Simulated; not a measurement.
# Te, HSE06: a self-consistent calculation at fixed positions

Program: an electronic-structure code (development build), plane waves with its own PAW datasets. The system is an isolated atom, molecule or cluster in a periodic box.

## Input

Lengths are in Å, energies in eV and positions fractional. Keys for the starting density, mixing and convergence are left out.

```yaml
crystal:
  lattice:
    - [7.814717, 0.0, 0.0]
    - [0.0, 7.839136, 0.0]
    - [0.0, 0.0, 7.288458]
  atoms:
    - { symbol: Te, position: [0.5, 0.5, 0.5], spin: 2.0 }
kpoints:
  mp_grid: { grid: [1, 1, 1], shift: [0, 0, 0] }
magnetization:
  spin_polarized: true
scf:
  occupations: { method: gaussian, width: 0.1801 }
hamiltonian:
  pseudopotentials: { kind: paw }
  xc: hse06
basis:
  ecutwfc: 420
```

## Result

- Free energy: -6982.1084 eV per cell, -6982.1084 eV per atom (its zero depends on the PAW datasets)
- Energy extrapolated to zero smearing: -6982.1084 eV per cell
- Valence electrons: 16
- k-points at the start of the run: 1
- Spin: collinear
- Total spin moment of the cell: about 2.0 μB

Electrons near each atom are the smooth valence density's integral over a sphere (radii in Å: Te 1.40). The spheres may overlap, only waves up to 11 Å⁻¹ are summed, and the values aren't ionic charges. The spin moments are the program's own, from other spheres that don't overlap.

| Atom | Electrons | Spin moment, μB |
|---|---|---|
| Te 1 | 13.83 | 1.99 |

Long-wave Fourier components of the smooth valence density, as its integral over the cell times exp(-iG·r), in electrons:

| h k l | d, Å | Re | Im |
|---|---|---|---|
| 0 1 0 | 7.839 | -14.5 | 0.00 |
| 1 0 0 | 7.815 | -14.5 | 0.00 |
| 0 0 1 | 7.288 | -14.4 | 0.00 |
| 1 1 0 | 5.535 | 13.4 | 0.00 |
| 1 -1 0 | 5.535 | 13.0 | 0.00 |
| 0 1 1 | 5.338 | 13.2 | 0.00 |
| 0 1 -1 | 5.338 | 13.2 | 0.00 |
| 1 0 1 | 5.330 | 13.2 | 0.00 |
| 1 0 -1 | 5.330 | 13.2 | 0.00 |
| 1 1 1 | 4.408 | -12.2 | 0.00 |
| 1 1 -1 | 4.408 | -12.2 | 0.00 |
| 1 -1 1 | 4.408 | -11.9 | 0.00 |
| 1 -1 -1 | 4.408 | -11.9 | 0.00 |
| 0 2 0 | 3.920 | 11.2 | 0.00 |

This state isn't known to be the ground state.
